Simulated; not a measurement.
# Hf2Cd4, PBE: a self-consistent calculation at fixed positions

Program: an electronic-structure code (development build), plane waves with its own PAW datasets. The cell is a known structure type with other elements put in, at an estimated volume. It was generated, and needn't be a real material.

## Input

Lengths are in Å, energies in eV and positions fractional. Keys for the starting density, mixing and convergence are left out.

```yaml
crystal:
  lattice:
    - [0.0, 4.103437, 4.103437]
    - [4.103437, 0.0, 4.103437]
    - [4.103437, 4.103437, 0.0]
  atoms:
    - { symbol: Hf, position: [0.0, 0.0, 0.0] }
    - { symbol: Hf, position: [0.25, 0.25, 0.25] }
    - { symbol: Cd, position: [0.625, 0.625, 0.625] }
    - { symbol: Cd, position: [0.125, 0.625, 0.625] }
    - { symbol: Cd, position: [0.625, 0.625, 0.125] }
    - { symbol: Cd, position: [0.625, 0.125, 0.625] }
kpoints:
  mp_grid: { grid: [4, 4, 4], shift: [0.0, 0.0, 0.0] }
magnetization:
  spin_polarized: false
scf:
  occupations: { method: fermi_dirac }
  lower_state_search: "off"
hamiltonian:
  pseudopotentials: { kind: paw }
  xc: pbe
basis:
  ecutwfc: 420
```

## Result

- Free energy: -64459.6874 eV per cell, -10743.2812 eV per atom (its zero depends on the PAW datasets)
- Energy extrapolated to zero smearing: -64459.5761 eV per cell
- Valence electrons: 132
- k-points at the start of the run: 8
- Spin: not polarised

Electrons near each atom are the smooth valence density's integral over a sphere (radii in Å: Hf 1.40, Cd 1.40). The spheres may overlap, only waves up to 11 Å⁻¹ are summed, and the values aren't ionic charges.

| Atom | Electrons |
|---|---|
| Hf 1 | 23.61 |
| Hf 2 | 23.61 |
| Cd 3 | 18.82 |
| Cd 4 | 18.82 |
| Cd 5 | 18.82 |
| Cd 6 | 18.82 |

Long-wave Fourier components of the smooth valence density, as its integral over the cell times exp(-iG·r), in electrons:

| h k l | d, Å | Re | Im |
|---|---|---|---|
| 0 0 1 | 4.738 | -2.13 | 2.13 |
| 0 1 0 | 4.738 | -2.13 | 2.13 |
| 1 0 0 | 4.738 | -2.13 | 2.13 |
| 1 1 1 | 4.738 | -2.13 | -2.13 |
| 0 1 -1 | 2.902 | 33.6 | 0.00 |
| 1 0 -1 | 2.902 | 33.6 | 0.00 |
| 1 1 2 | 2.902 | 33.6 | 0.00 |
| 1 2 1 | 2.902 | 33.6 | 0.00 |
| 1 -1 0 | 2.902 | 33.6 | 0.00 |
| 2 1 1 | 2.902 | 33.6 | 0.00 |
| 0 1 2 | 2.474 | 31.3 | 31.3 |
| 0 2 1 | 2.474 | 31.3 | 31.3 |
| 1 0 2 | 2.474 | 31.3 | 31.3 |
| 1 1 -1 | 2.474 | 31.3 | -31.3 |

This state isn't known to be the ground state.
